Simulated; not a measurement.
# TmTe, r2SCAN: a self-consistent calculation at fixed positions

Program: an electronic-structure code (development build), plane waves with its own PAW datasets. The cell is a known structure type with other elements put in, at an estimated volume. It was generated, and needn't be a real material.

## Input

Lengths are in Å, energies in eV and positions fractional. Keys for the starting density, mixing and convergence are left out.

```yaml
crystal:
  lattice:
    - [0.0, 3.054413, 3.054413]
    - [3.054413, 0.0, 3.054413]
    - [3.054413, 3.054413, 0.0]
  atoms:
    - { symbol: Tm, position: [0.0, 0.0, 0.0] }
    - { symbol: Te, position: [0.5, 0.5, 0.5] }
kpoints:
  mp_grid: { grid: [5, 5, 5], shift: [0.0, 0.0, 0.0] }
magnetization:
  spin_polarized: false
scf:
  occupations: { method: tetrahedron }
hamiltonian:
  pseudopotentials: { kind: paw }
  xc: r2scan
basis:
  ecutwfc: 500
```

## Result

- Free energy: -19920.2176 eV per cell, -9960.1088 eV per atom (its zero depends on the PAW datasets)
- Valence electrons: 39
- k-points at the start of the run: 63 (the crystal's symmetry wasn't imposed)
- Spin: not polarised

Electrons near each atom are the smooth valence density's integral over a sphere (radii in Å: Tm 1.40, Te 1.40). The spheres may overlap, only waves up to 11 Å⁻¹ are summed, and the values aren't ionic charges.

| Atom | Electrons |
|---|---|
| Tm 1 | 20.86 |
| Te 2 | 14.34 |

Long-wave Fourier components of the smooth valence density, as its integral over the cell times exp(-iG·r), in electrons:

| h k l | d, Å | Re | Im |
|---|---|---|---|
| 0 0 1 | 3.527 | 6.43 | 0.00 |
| 0 1 0 | 3.527 | 6.43 | 0.00 |
| 1 0 0 | 3.527 | 6.43 | 0.00 |
| 1 1 1 | 3.527 | 6.42 | 0.00 |
| 0 1 1 | 3.054 | 25.6 | 0.00 |
| 1 0 1 | 3.054 | 25.6 | 0.00 |
| 1 1 0 | 3.054 | 25.6 | 0.00 |
| 0 1 -1 | 2.160 | 19.1 | 0.00 |
| 1 0 -1 | 2.160 | 19.1 | 0.00 |
| 1 1 2 | 2.160 | 19.2 | 0.00 |
| 1 -1 0 | 2.160 | 19.1 | 0.00 |
| 1 2 1 | 2.160 | 19.2 | 0.00 |
| 2 1 1 | 2.160 | 19.2 | 0.00 |
| 0 1 2 | 1.842 | 5.52 | 0.00 |

This state isn't known to be the ground state.
